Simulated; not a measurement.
# AgCl5, r2SCAN: a self-consistent calculation at fixed positions

Program: an electronic-structure code (development build), plane waves with its own PAW datasets. The system is an isolated atom, molecule or cluster in a periodic box.

## Input

Lengths are in Å, energies in eV and positions fractional. Keys for the starting density, mixing and convergence are left out.

```yaml
crystal:
  lattice:
    - [11.53199, 0.0, 0.0]
    - [0.0, 11.592294, 0.0]
    - [0.0, 0.0, 11.41905]
  atoms:
    - { symbol: Ag, position: [0.504335504, 0.523086896, 0.495661392] }
    - { symbol: Cl, position: [0.547990964, 0.650918574, 0.645622483] }
    - { symbol: Cl, position: [0.58491719, 0.349081426, 0.489333773] }
    - { symbol: Cl, position: [0.373942913, 0.581385032, 0.354377517] }
    - { symbol: Cl, position: [0.649093119, 0.597774119, 0.38708334] }
    - { symbol: Cl, position: [0.350906881, 0.451865649, 0.600408011] }
kpoints:
  mp_grid: { grid: [1, 1, 1], shift: [0.0, 0.0, 0.0] }
magnetization:
  spin_polarized: false
scf:
  occupations: { method: gaussian, width: 0.0598 }
  lower_state_search: "off"
hamiltonian:
  pseudopotentials: { kind: paw }
  xc: r2scan
basis:
  ecutwfc: 500
```

## Result

- Free energy: -13019.7518 eV per cell, -2169.9586 eV per atom (its zero depends on the PAW datasets)
- Energy extrapolated to zero smearing: -13019.7062 eV per cell
- Valence electrons: 54
- k-points at the start of the run: 1
- Spin: not polarised

Electrons near each atom are the smooth valence density's integral over a sphere (radii in Å: Ag 1.40, Cl 1.28). The spheres may overlap, only waves up to 11 Å⁻¹ are summed, and the values aren't ionic charges.

| Atom | Electrons |
|---|---|
| Ag 1 | 18.42 |
| Cl 2 | 6.07 |
| Cl 3 | 6.13 |
| Cl 4 | 6.08 |
| Cl 5 | 6.11 |
| Cl 6 | 6.09 |

Long-wave Fourier components of the smooth valence density, as its integral over the cell times exp(-iG·r), in electrons:

| h k l | d, Å | Re | Im |
|---|---|---|---|
| 0 1 0 | 11.592 | -43.5 | 7.77 |
| 1 0 0 | 11.532 | -43.0 | 1.11 |
| 0 0 1 | 11.419 | -43.5 | -1.34 |
| 1 1 0 | 8.176 | 33.5 | -5.10 |
| 1 -1 0 | 8.176 | 36.0 | 7.45 |
| 0 1 1 | 8.135 | 37.2 | -1.74 |
| 0 1 -1 | 8.135 | 34.0 | -5.69 |
| 1 0 1 | 8.114 | 36.9 | -2.03 |
| 1 0 -1 | 8.114 | 33.9 | -1.64 |
| 1 1 1 | 6.647 | -30.1 | 0.14 |
| 1 1 -1 | 6.647 | -27.3 | 5.77 |
| 1 -1 1 | 6.647 | -31.7 | -2.03 |
| 1 -1 -1 | 6.647 | -27.8 | -4.42 |
| 0 2 0 | 5.796 | 21.9 | -11.8 |

This state isn't known to be the ground state.
